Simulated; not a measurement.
# Mo4Cl8Sn, LDA: a self-consistent calculation at fixed positions

Program: an electronic-structure code (development build), plane waves with its own PAW datasets. The cell is a known structure type with other elements put in, then strained and with its atoms displaced. It was generated, and needn't be a real material.

## Input

Lengths are in Å, energies in eV and positions fractional. Keys for the starting density, mixing and convergence are left out.

```yaml
crystal:
  lattice:
    - [0.045971, 5.059208, 5.039505]
    - [5.07558, 0.080164, 5.005313]
    - [5.12225, 5.071687, 0.033493]
  atoms:
    - { symbol: Mo, position: [0.400685, 0.409706, 0.38447] }
    - { symbol: Mo, position: [0.794298, 0.431637, 0.358271] }
    - { symbol: Mo, position: [0.402503, 0.366275, 0.830857] }
    - { symbol: Mo, position: [0.41983, 0.796966, 0.36375] }
    - { symbol: Cl, position: [0.616403, 0.635507, 0.658476] }
    - { symbol: Cl, position: [0.115872, 0.600877, 0.663462] }
    - { symbol: Cl, position: [0.641381, 0.585428, 0.114109] }
    - { symbol: Cl, position: [0.686118, 0.045719, 0.648306] }
    - { symbol: Cl, position: [0.132864, 0.139184, 0.101295] }
    - { symbol: Cl, position: [0.622476, 0.135613, 0.112859] }
    - { symbol: Cl, position: [0.135649, 0.120955, 0.607105] }
    - { symbol: Cl, position: [0.143135, 0.582479, 0.128291] }
    - { symbol: Sn, position: [0.003549, 0.036858, 0.984693] }
kpoints:
  mp_grid: { grid: [3, 3, 3], shift: [0.5, 0.0, 0.0] }
magnetization:
  spin_polarized: false
scf:
  occupations: { method: fermi_dirac }
  lower_state_search: "off"
hamiltonian:
  pseudopotentials: { kind: paw }
  xc: lda
basis:
  ecutwfc: 420
```

## Result

- Free energy: -33599.8197 eV per cell, -2584.6015 eV per atom (its zero depends on the PAW datasets)
- Energy extrapolated to zero smearing: -33599.6169 eV per cell
- Valence electrons: 126
- k-points at the start of the run: 14
- Spin: not polarised

Electrons near each atom are the smooth valence density's integral over a sphere (radii in Å: Mo 1.40, Cl 1.28, Sn 1.40). The spheres may overlap, only waves up to 11 Å⁻¹ are summed, and the values aren't ionic charges.

| Atom | Electrons |
|---|---|
| Mo 1 | 12.84 |
| Mo 2 | 12.97 |
| Mo 3 | 12.69 |
| Mo 4 | 12.67 |
| Cl 5 | 6.24 |
| Cl 6 | 6.36 |
| Cl 7 | 6.87 |
| Cl 8 | 6.18 |
| Cl 9 | 6.55 |
| Cl 10 | 6.39 |
| Cl 11 | 6.33 |
| Cl 12 | 6.26 |
| Sn 13 | 13.01 |

Long-wave Fourier components of the smooth valence density, as its integral over the cell times exp(-iG·r), in electrons:

| h k l | d, Å | Re | Im |
|---|---|---|---|
| 1 1 1 | 5.876 | -13.9 | 4.88 |
| 0 0 1 | 5.823 | -3.28 | -11.4 |
| 1 0 0 | 5.805 | -13.3 | -7.40 |
| 0 1 0 | 5.752 | -14.8 | -11.9 |
| 0 1 1 | 5.075 | 19.3 | -0.40 |
| 1 0 1 | 5.024 | 20.1 | 3.01 |
| 1 1 0 | 5.005 | 17.7 | -3.30 |
| 1 1 2 | 3.604 | 10.7 | 4.57 |
| 2 1 1 | 3.570 | 13.0 | -3.51 |
| 1 0 -1 | 3.564 | 10.3 | -5.50 |
| 1 2 1 | 3.563 | 13.3 | -2.59 |
| 1 -1 0 | 3.538 | 16.2 | 3.59 |
| 0 1 -1 | 3.522 | 9.22 | -13.7 |
| 1 2 2 | 3.073 | 11.1 | 8.01 |

This state isn't known to be the ground state.
